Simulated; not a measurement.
# Cd2Ti2O6, r2SCAN: a self-consistent calculation at fixed positions

Program: an electronic-structure code (development build), plane waves with its own PAW datasets. The cell is a known structure type with other elements put in, at an estimated volume. It was generated, and needn't be a real material.

## Input

Lengths are in Å, energies in eV and positions fractional. Keys for the starting density, mixing and convergence are left out.

```yaml
crystal:
  lattice:
    - [7.45930707, 0.0, 0.0]
    - [0.0, 3.72965354, 0.0]
    - [0.0, 0.0, 3.96945322]
  atoms:
    - { symbol: Cd, position: [0.0, 0.0, 0.0] }
    - { symbol: Cd, position: [0.5, 0.0, 0.0] }
    - { symbol: Ti, position: [0.25, 0.5, 0.5382] }
    - { symbol: Ti, position: [0.75, 0.5, 0.5382] }
    - { symbol: O, position: [0.25, 0.5, 0.113] }
    - { symbol: O, position: [0.75, 0.5, 0.113] }
    - { symbol: O, position: [0.25, 0.0, 0.615] }
    - { symbol: O, position: [0.75, 0.0, 0.615] }
    - { symbol: O, position: [0.0, 0.5, 0.615] }
    - { symbol: O, position: [0.5, 0.5, 0.615] }
kpoints:
  mp_grid: { grid: [3, 5, 5], shift: [0.5, 0.0, 0.0] }
magnetization:
  spin_polarized: true
scf:
  occupations: { method: gaussian, width: 0.1369 }
hamiltonian:
  pseudopotentials: { kind: paw }
  xc: r2scan
basis:
  ecutwfc: 500
```

## Result

- Free energy: -24964.2571 eV per cell, -2496.4257 eV per atom (its zero depends on the PAW datasets)
- Energy extrapolated to zero smearing: -24964.2571 eV per cell
- Valence electrons: 100
- k-points at the start of the run: 18
- Spin: collinear, with every site's spin moment under 0.01 μB

Electrons near each atom are the smooth valence density's integral over a sphere (radii in Å: Cd 1.40, Ti 1.40, O 0.95). The spheres may overlap, only waves up to 11 Å⁻¹ are summed, and the values aren't ionic charges.

| Atom | Electrons |
|---|---|
| Cd 1 | 18.44 |
| Cd 2 | 18.44 |
| Ti 3 | 12.90 |
| Ti 4 | 12.90 |
| O 5 | 5.81 |
| O 6 | 5.81 |
| O 7 | 5.82 |
| O 8 | 5.82 |
| O 9 | 5.82 |
| O 10 | 5.82 |

Long-wave Fourier components of the smooth valence density, as the integral over the cell of the density times exp(-iG·r), in electrons:

| h k l | d, Å | Re | Im |
|---|---|---|---|
| 0 0 1 | 3.970 | 6.62 | 11.1 |
| 0 1 0 | 3.730 | 3.52 | 0.00 |
| 2 0 0 | 3.730 | 3.52 | 0.00 |
| 0 1 1 | 2.718 | 31.6 | 2.48 |
| 0 1 -1 | 2.718 | 31.6 | -2.48 |
| 2 0 1 | 2.718 | 31.6 | 2.48 |
| 2 0 -1 | 2.718 | 31.6 | -2.48 |
| 2 1 0 | 2.637 | 29.0 | 0.00 |
| 2 -1 0 | 2.637 | 29.0 | 0.00 |
| 2 1 1 | 2.197 | 26.0 | -11.1 |
| 2 1 -1 | 2.197 | 26.0 | 11.1 |
| 2 -1 1 | 2.197 | 26.0 | -11.1 |
| 2 -1 -1 | 2.197 | 26.0 | 11.1 |
| 0 0 2 | 1.985 | 29.3 | -22.4 |

This state isn't known to be the ground state.
